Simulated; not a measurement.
# SrO6Si2Fe, r2SCAN: a self-consistent calculation at fixed positions

Program: an electronic-structure code (development build), plane waves with its own PAW datasets. The cell is a known structure type with other elements put in, at an estimated volume. It was generated, and needn't be a real material.

## Input

Lengths are in Å, energies in eV and positions fractional. Keys for the starting density, mixing and convergence are left out.

```yaml
crystal:
  lattice:
    - [2.46789889, 4.27452455, 0.0]
    - [-2.46789889, 4.27452455, 0.0]
    - [-2.46789889, 1.42483789, 5.5834449]
  atoms:
    - { symbol: Sr, position: [0.0, 0.0, 0.0] }
    - { symbol: O, position: [0.46, 0.213, 0.738] }
    - { symbol: O, position: [0.327, 0.722, 0.738] }
    - { symbol: O, position: [0.951, 0.589, 0.738] }
    - { symbol: O, position: [0.54, 0.787, 0.262] }
    - { symbol: O, position: [0.673, 0.278, 0.262] }
    - { symbol: O, position: [0.049, 0.411, 0.262] }
    - { symbol: Si, position: [0.262, 0.476, 0.786] }
    - { symbol: Si, position: [0.738, 0.524, 0.214] }
    - { symbol: Fe, position: [0.5, 0.0, 0.5] }
kpoints:
  mp_grid: { grid: [4, 5, 3], shift: [0.5, 0.0, 0.5] }
magnetization:
  spin_polarized: false
scf:
  occupations: { method: fermi_dirac }
  lower_state_search: "off"
hamiltonian:
  pseudopotentials: { kind: paw }
  xc: r2scan
basis:
  ecutwfc: 500
```

## Result

- Free energy: -12722.5586 eV per cell, -1272.2559 eV per atom (its zero depends on the PAW datasets)
- Energy extrapolated to zero smearing: -12722.5583 eV per cell
- Valence electrons: 70
- k-points at the start of the run: 30
- Spin: not polarised

Electrons near each atom are the smooth valence density's integral over a sphere (radii in Å: Sr 1.40, O 0.95, Si 1.40, Fe 1.40). The spheres may overlap, only waves up to 11 Å⁻¹ are summed, and the values aren't ionic charges.

| Atom | Electrons |
|---|---|
| Sr 1 | 8.04 |
| O 2 | 6.12 |
| O 3 | 6.12 |
| O 4 | 6.12 |
| O 5 | 6.12 |
| O 6 | 6.12 |
| O 7 | 6.12 |
| Si 8 | 11.36 |
| Si 9 | 11.36 |
| Fe 10 | 15.53 |

Long-wave Fourier components of the smooth valence density, as its integral over the cell times exp(-iG·r), in electrons:

| h k l | d, Å | Re | Im |
|---|---|---|---|
| 0 0 1 | 5.583 | -8.18 | 0.00 |
| 0 1 1 | 4.142 | -12.1 | 0.00 |
| 1 0 0 | 4.142 | -12.1 | 0.00 |
| 1 1 0 | 4.142 | -12.1 | 0.00 |
| 0 1 0 | 3.807 | 7.15 | 0.00 |
| 1 0 -1 | 3.807 | 7.15 | 0.00 |
| 1 1 1 | 3.807 | 7.15 | 0.00 |
| 0 1 2 | 2.991 | 26.0 | 0.00 |
| 1 0 1 | 2.991 | 26.0 | 0.00 |
| 1 1 -1 | 2.991 | 26.0 | 0.00 |
| 0 0 2 | 2.792 | -12.8 | 0.00 |
| 0 1 -1 | 2.637 | -1.91 | 0.00 |
| 1 0 -2 | 2.637 | -1.91 | 0.00 |
| 1 1 2 | 2.637 | -1.91 | 0.00 |

This state isn't known to be the ground state.
